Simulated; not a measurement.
# O6Co2Hg2, PBE +U: a self-consistent calculation at fixed positions

Program: an electronic-structure code (development build), plane waves with its own PAW datasets. The cell is a known structure type with other elements put in, at an estimated volume. It was generated, and needn't be a real material.

## Input

Lengths are in Å, energies in eV and positions fractional. Keys for the starting density, mixing and convergence are left out.

```yaml
crystal:
  lattice:
    - [2.617311, 4.533314, 0.0]
    - [-2.617311, 4.533314, 0.0]
    - [-2.617311, 1.511101, 4.413693]
  atoms:
    - { symbol: O, position: [0.665, 0.085, 0.75] }
    - { symbol: O, position: [0.25, 0.915, 0.75] }
    - { symbol: O, position: [0.835, 0.5, 0.75] }
    - { symbol: O, position: [0.75, 0.085, 0.25] }
    - { symbol: O, position: [0.335, 0.915, 0.25] }
    - { symbol: O, position: [0.165, 0.5, 0.25] }
    - { symbol: Co, position: [0.0, 0.0, 0.0] }
    - { symbol: Co, position: [0.5, 0.0, 0.5] }
    - { symbol: Hg, position: [0.25, 0.5, 0.75] }
    - { symbol: Hg, position: [0.75, 0.5, 0.25] }
kpoints:
  mp_grid: { grid: [4, 5, 4], shift: [0.5, 0.5, 0.0] }
magnetization:
  spin_polarized: true
scf:
  occupations: { method: fermi_dirac }
hamiltonian:
  pseudopotentials: { kind: paw }
  xc: pbe
  hubbard:
    projectors: all-electron-ortho-atomic
    sites:
      - { species: Co, l: d, u_eff: 6.07 }
      - { species: O, l: p, u_eff: 0.0 }
    v: [{ species: [Co, O], l: [d, p], v: 0.29, r_cut: 2.308 }]
basis:
  ecutwfc: 420
```

## Result

- Free energy: -41266.6544 eV per cell, -4126.6654 eV per atom (its zero depends on the PAW datasets)
- Energy extrapolated to zero smearing: -41266.5637 eV per cell
- Valence electrons: 110
- k-points at the start of the run: 40
- Spin: collinear
- Total spin moment of the cell: about 2.1 μB

Electrons near each atom are the smooth valence density's integral over a sphere (radii in Å: O 0.95, Co 1.39, Hg 1.40). The spheres may overlap, only waves up to 11 Å⁻¹ are summed, and the values aren't ionic charges. The spin moments are the program's own, from other spheres that don't overlap.

| Atom | Electrons | Spin moment, μB |
|---|---|---|
| O 1 | 5.62 | -0.29 |
| O 2 | 5.62 | -0.29 |
| O 3 | 5.61 | -0.29 |
| O 4 | 5.62 | -0.29 |
| O 5 | 5.62 | -0.29 |
| O 6 | 5.61 | -0.29 |
| Co 7 | 17.58 | 1.91 |
| Co 8 | 17.58 | 1.91 |
| Hg 9 | 18.60 | -0.08 |
| Hg 10 | 18.60 | -0.08 |

Long-wave Fourier components of the smooth valence density, as its integral over the cell times exp(-iG·r), in electrons:

| h k l | d, Å | Re | Im |
|---|---|---|---|
| 0 1 0 | 3.740 | 5.29 | 0.00 |
| 1 0 -1 | 3.740 | 5.29 | 0.00 |
| 1 1 1 | 3.740 | 5.29 | 0.00 |
| 0 1 2 | 2.673 | 39.8 | 0.00 |
| 1 0 1 | 2.673 | 39.8 | 0.00 |
| 1 1 -1 | 2.673 | 39.8 | 0.00 |
| 1 2 1 | 2.617 | 35.1 | 0.00 |
| 1 -1 -1 | 2.617 | 35.1 | 0.00 |
| 2 1 0 | 2.617 | 35.1 | 0.00 |
| 1 2 0 | 2.251 | 13.1 | 0.00 |
| 2 1 -1 | 2.251 | -13.1 | 0.00 |
| 1 2 2 | 2.251 | -13.1 | 0.00 |
| 1 -1 0 | 2.251 | -13.1 | 0.00 |
| 1 -1 -2 | 2.251 | 13.1 | 0.00 |

This state isn't known to be the ground state.
